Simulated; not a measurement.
# Bi2Na6, r2SCANh: a self-consistent calculation at fixed positions

Program: an electronic-structure code (development build), plane waves with its own PAW datasets. The cell matches entry 1010291 of the Crystallography Open Database, at 0.998 times its volume per atom.

## Input

Lengths are in Å, energies in eV and positions fractional. Keys for the starting density, mixing and convergence are left out.

```yaml
crystal:
  lattice:
    - [5.444313, 0.0, 0.0]
    - [-2.722157, 4.714917, 0.0]
    - [0.0, 0.0, 9.648466]
  atoms:
    - { symbol: Bi, position: [0.3333, 0.6667, 0.25] }
    - { symbol: Bi, position: [0.6666, 0.3333, 0.75] }
    - { symbol: Na, position: [0.0, 0.0, 0.25] }
    - { symbol: Na, position: [0.0, 0.0, 0.75] }
    - { symbol: Na, position: [0.3333, 0.6667, 0.583] }
    - { symbol: Na, position: [0.6666, 0.3333, 0.083] }
    - { symbol: Na, position: [0.3333, 0.6667, 0.917] }
    - { symbol: Na, position: [0.6667, 0.3334, 0.417] }
kpoints:
  mp_grid: { grid: [3, 3, 1], shift: [0, 0, 0] }
magnetization:
  spin_polarized: false
scf:
  occupations: { method: cold, width: 0.0669 }
hamiltonian:
  pseudopotentials: { kind: paw }
  xc: r2scanh
basis:
  ecutwfc: 500
```

## Result

The hybrid ran on the mesh above. Its free energy and density were then corrected to a 4×4×2 mesh, by adding the change that an r2SCAN run showed between the two meshes.

- Free energy: -33755.3273 eV per cell, -4219.4159 eV per atom (its zero depends on the PAW datasets)
- Valence electrons: 84
- k-points at the start of the run: 5
- Spin: not polarised

Electrons near each atom are the smooth valence density's integral over a sphere (radii in Å: Bi 1.40, Na 1.40). The spheres may overlap, only waves up to 11 Å⁻¹ are summed, and the values aren't ionic charges.

| Atom | Electrons |
|---|---|
| Bi 1 | 12.96 |
| Bi 2 | 12.96 |
| Na 3 | 8.26 |
| Na 4 | 8.26 |
| Na 5 | 8.21 |
| Na 6 | 8.21 |
| Na 7 | 8.21 |
| Na 8 | 8.21 |

Long-wave Fourier components of the smooth valence density, as its integral over the cell times exp(-iG·r), in electrons:

| h k l | d, Å | Re | Im |
|---|---|---|---|
| 0 0 2 | 4.824 | -23.3 | 0.00 |
| 0 1 0 | 4.715 | -11.6 | 0.00 |
| 1 -1 0 | 4.715 | -11.6 | -0.01 |
| 1 0 0 | 4.715 | -11.6 | -0.01 |
| 0 1 1 | 4.236 | 5.83 | 0.00 |
| 0 1 -1 | 4.236 | -5.82 | 0.00 |
| 1 -1 1 | 4.236 | 5.82 | 0.00 |
| 1 -1 -1 | 4.236 | -5.82 | 0.00 |
| 1 0 1 | 4.236 | -5.83 | -0.01 |
| 1 0 -1 | 4.236 | 5.82 | 0.00 |
| 0 1 2 | 3.372 | -12.1 | 0.00 |
| 0 1 -2 | 3.372 | -12.0 | 0.00 |
| 1 -1 2 | 3.372 | -12.0 | 0.00 |
| 1 -1 -2 | 3.372 | -12.0 | 0.00 |

This state isn't known to be the ground state.
